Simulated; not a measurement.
# Bi4O6K4, r2SCAN: a self-consistent calculation at fixed positions

Program: an electronic-structure code (development build), plane waves with its own PAW datasets. The cell is a known structure type with other elements put in, then strained and with its atoms displaced. It was generated, and needn't be a real material.

## Input

Lengths are in Å, energies in eV and positions fractional. Keys for the starting density, mixing and convergence are left out.

```yaml
crystal:
  lattice:
    - [6.521294, -0.0162, 0.06962]
    - [-0.016972, 6.886029, -0.018754]
    - [-2.869811, -0.009224, 6.096232]
  atoms:
    - { symbol: Bi, position: [0.348072, 0.115969, 0.050381] }
    - { symbol: Bi, position: [0.688167, 0.6648, 0.477093] }
    - { symbol: Bi, position: [0.665553, 0.84189, 0.925285] }
    - { symbol: Bi, position: [0.295063, 0.406171, 0.537567] }
    - { symbol: O, position: [0.371871, 0.394244, 0.296892] }
    - { symbol: O, position: [0.590217, 0.883835, 0.293702] }
    - { symbol: O, position: [0.600423, 0.635653, 0.761512] }
    - { symbol: O, position: [0.384582, 0.115551, 0.757656] }
    - { symbol: K, position: [0.205948, 0.861078, 0.479627] }
    - { symbol: K, position: [0.863634, 0.351396, 0.031328] }
    - { symbol: K, position: [0.826962, 0.160082, 0.573306] }
    - { symbol: K, position: [0.186747, 0.645522, 0.906242] }
    - { symbol: O, position: [0.998715, 0.992361, 0.993039] }
    - { symbol: O, position: [0.970073, 0.487028, 0.508806] }
kpoints:
  mp_grid: { grid: [3, 3, 3], shift: [0.5, 0.5, 0.5] }
magnetization:
  spin_polarized: false
scf:
  occupations: { method: fermi_dirac }
  lower_state_search: "off"
hamiltonian:
  pseudopotentials: { kind: paw }
  xc: r2scan
basis:
  ecutwfc: 500
```

## Result

- Free energy: -59215.9649 eV per cell, -4229.7118 eV per atom (its zero depends on the PAW datasets)
- Energy extrapolated to zero smearing: -59215.8758 eV per cell
- Valence electrons: 132
- k-points at the start of the run: 14
- Spin: not polarised

Electrons near each atom are the smooth valence density's integral over a sphere (radii in Å: Bi 1.40, O 0.95, K 1.40). The spheres may overlap, only waves up to 11 Å⁻¹ are summed, and the values aren't ionic charges.

| Atom | Electrons |
|---|---|
| Bi 1 | 12.87 |
| Bi 2 | 13.25 |
| Bi 3 | 13.56 |
| Bi 4 | 13.23 |
| O 5 | 5.73 |
| O 6 | 5.76 |
| O 7 | 5.98 |
| O 8 | 5.66 |
| K 9 | 7.92 |
| K 10 | 7.87 |
| K 11 | 7.90 |
| K 12 | 7.91 |
| O 13 | 5.58 |
| O 14 | 5.70 |

Long-wave Fourier components of the smooth valence density, as its integral over the cell times exp(-iG·r), in electrons:

| h k l | d, Å | Re | Im |
|---|---|---|---|
| 0 1 0 | 6.886 | -0.43 | 6.10 |
| 0 0 1 | 6.127 | -4.55 | 8.96 |
| 1 0 0 | 5.930 | -14.5 | -1.94 |
| 1 0 -1 | 5.576 | 2.69 | -0.85 |
| 0 1 -1 | 4.589 | 28.5 | -1.25 |
| 0 1 1 | 4.565 | 19.1 | -3.11 |
| 1 -1 0 | 4.508 | 13.8 | 7.81 |
| 1 1 0 | 4.478 | -23.4 | -4.96 |
| 1 -1 -1 | 4.336 | -4.41 | -5.65 |
| 1 1 -1 | 4.330 | -5.82 | -4.41 |
| 1 0 1 | 3.581 | -2.28 | 1.47 |
| 0 2 0 | 3.443 | 1.63 | 1.35 |
| 1 0 -2 | 3.349 | 22.8 | 7.40 |
| 2 0 -1 | 3.252 | 5.30 | 5.16 |

This state isn't known to be the ground state.
